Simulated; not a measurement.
# CuO6TeBa2, PBE: a self-consistent calculation at fixed positions

Program: an electronic-structure code (development build), plane waves with its own PAW datasets. The cell is disordered. It was generated, and needn't be a real material.

## Input

Lengths are in Å, energies in eV and positions fractional. Keys for the starting density, mixing and convergence are left out.

```yaml
crystal:
  lattice:
    - [4.633226, -0.289427, -0.787537]
    - [-0.365998, 6.834214, 0.230751]
    - [-0.090949, -0.174077, 4.707092]
  atoms:
    - { symbol: Cu, position: [0.567526, 0.879056, 0.915874], spin: 1.0 }
    - { symbol: O, position: [0.98712, 0.491061, 0.082239] }
    - { symbol: O, position: [0.4505, 0.250046, 0.134412] }
    - { symbol: O, position: [0.442722, 0.955414, 0.3783] }
    - { symbol: O, position: [0.664877, 0.58584, 0.979221] }
    - { symbol: Te, position: [0.659042, 0.30019, 0.780145] }
    - { symbol: O, position: [0.234733, 0.363624, 0.821024] }
    - { symbol: O, position: [0.264274, 0.681043, 0.136319] }
    - { symbol: Ba, position: [0.989683, 0.15336, 0.348305] }
    - { symbol: Ba, position: [0.998734, 0.666475, 0.584306] }
kpoints:
  mp_grid: { grid: [4, 3, 4], shift: [0.0, 0.0, 0.0] }
magnetization:
  spin_polarized: true
scf:
  occupations: { method: fermi_dirac }
hamiltonian:
  pseudopotentials: { kind: paw }
  xc: pbe
basis:
  ecutwfc: 420
```

## Result

- Free energy: -28896.1190 eV per cell, -2889.6119 eV per atom (its zero depends on the PAW datasets)
- Energy extrapolated to zero smearing: -28896.0483 eV per cell
- Valence electrons: 91
- k-points at the start of the run: 26
- Spin: collinear
- Total spin moment of the cell: about 0.8 μB

Electrons near each atom are the smooth valence density's integral over a sphere (radii in Å: Cu 1.40, O 0.95, Te 1.40, Ba 1.40). The spheres may overlap, only waves up to 11 Å⁻¹ are summed, and the values aren't ionic charges. The spin moments are the program's own, from other spheres that don't overlap.

| Atom | Electrons | Spin moment, μB |
|---|---|---|
| Cu 1 | 18.27 | 0.01 |
| O 2 | 5.55 | 0.00 |
| O 3 | 5.52 | 0.38 |
| O 4 | 5.42 | 0.07 |
| O 5 | 5.53 | -0.01 |
| Te 6 | 14.28 | 0.00 |
| O 7 | 5.56 | 0.22 |
| O 8 | 5.42 | -0.03 |
| Ba 9 | 7.53 | 0.01 |
| Ba 10 | 7.49 | 0.01 |

Long-wave Fourier components of the smooth valence density, as its integral over the cell times exp(-iG·r), in electrons:

| h k l | d, Å | Re | Im |
|---|---|---|---|
| 0 1 0 | 6.797 | -1.95 | -1.37 |
| 0 0 1 | 4.630 | 23.1 | 9.75 |
| 1 0 0 | 4.594 | -17.4 | 8.52 |
| 1 -1 0 | 4.042 | -18.4 | 4.55 |
| 0 1 -1 | 3.871 | -7.78 | 9.53 |
| 0 1 1 | 3.783 | -1.94 | 1.52 |
| 1 0 -1 | 3.613 | -4.27 | 15.9 |
| 1 1 0 | 3.607 | -13.5 | -1.44 |
| 0 2 0 | 3.398 | -8.67 | 13.6 |
| 1 -1 -1 | 3.297 | -2.74 | 10.7 |
| 1 1 -1 | 3.093 | -7.49 | -1.06 |
| 1 0 1 | 2.995 | -27.9 | -2.26 |
| 1 -2 0 | 2.907 | 9.43 | 20.4 |
| 1 -1 1 | 2.843 | -3.12 | 8.68 |

This state isn't known to be the ground state.
